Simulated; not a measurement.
# LuNaMg2, a composed functional: a self-consistent calculation at fixed positions

Program: an electronic-structure code (development build), plane waves with its own PAW datasets. The cell is a known structure type with other elements put in, then strained and with its atoms displaced. It was generated, and needn't be a real material.

## Input

Lengths are in Å, energies in eV and positions fractional. Keys for the starting density, mixing and convergence are left out.

```yaml
crystal:
  lattice:
    - [3.905476, 0.053707, -0.00042]
    - [-1.906226, 3.248032, -0.035134]
    - [-0.031722, -2.252657, 6.483869]
  atoms:
    - { symbol: Lu, position: [0.493241, 0.989582, 0.50155] }
    - { symbol: Na, position: [0.017, 0.025197, 0.012321] }
    - { symbol: Mg, position: [0.24626, 0.464719, 0.71547] }
    - { symbol: Mg, position: [0.765192, 0.517782, 0.283875] }
kpoints:
  mp_grid: { grid: [5, 6, 3], shift: [0.5, 0.0, 0.5] }
magnetization:
  spin_polarized: false
scf:
  occupations: { method: fermi_dirac }
  lower_state_search: "off"
hamiltonian:
  pseudopotentials: { kind: paw }
  xc: { exchange: r2scan, correlation: pbe }
basis:
  ecutwfc: 500
```

## Result

- Free energy: -20078.4012 eV per cell, -5019.6003 eV per atom (its zero depends on the PAW datasets)
- Energy extrapolated to zero smearing: -20078.3699 eV per cell
- Valence electrons: 54
- k-points at the start of the run: 46
- Spin: not polarised

Electrons near each atom are the smooth valence density's integral over a sphere (radii in Å: Lu 1.40, Na 1.40, Mg 1.40). The spheres may overlap, only waves up to 11 Å⁻¹ are summed, and the values aren't ionic charges.

| Atom | Electrons |
|---|---|
| Lu 1 | 23.21 |
| Na 2 | 8.42 |
| Mg 3 | 9.20 |
| Mg 4 | 9.21 |

Long-wave Fourier components of the smooth valence density, as its integral over the cell times exp(-iG·r), in electrons:

| h k l | d, Å | Re | Im |
|---|---|---|---|
| 0 0 1 | 6.459 | -18.4 | -0.43 |
| 1 0 0 | 3.338 | -10.4 | -1.55 |
| 1 -1 0 | 3.259 | -9.44 | 0.62 |
| 0 1 -1 | 3.239 | -10.2 | -1.85 |
| 0 0 2 | 3.230 | 11.5 | -1.46 |
| 1 0 -1 | 3.215 | 10.3 | 1.27 |
| 1 -1 1 | 3.145 | 10.1 | 0.52 |
| 0 1 0 | 3.081 | 9.95 | -0.68 |
| 1 0 1 | 2.766 | 35.5 | -1.08 |
| 0 1 -2 | 2.740 | 35.4 | 2.00 |
| 1 -1 -1 | 2.720 | 35.0 | -0.58 |
| 1 0 -2 | 2.568 | -4.46 | -0.85 |
| 1 -1 2 | 2.532 | -5.03 | -0.34 |
| 0 1 1 | 2.475 | -4.32 | -1.97 |

This state isn't known to be the ground state.
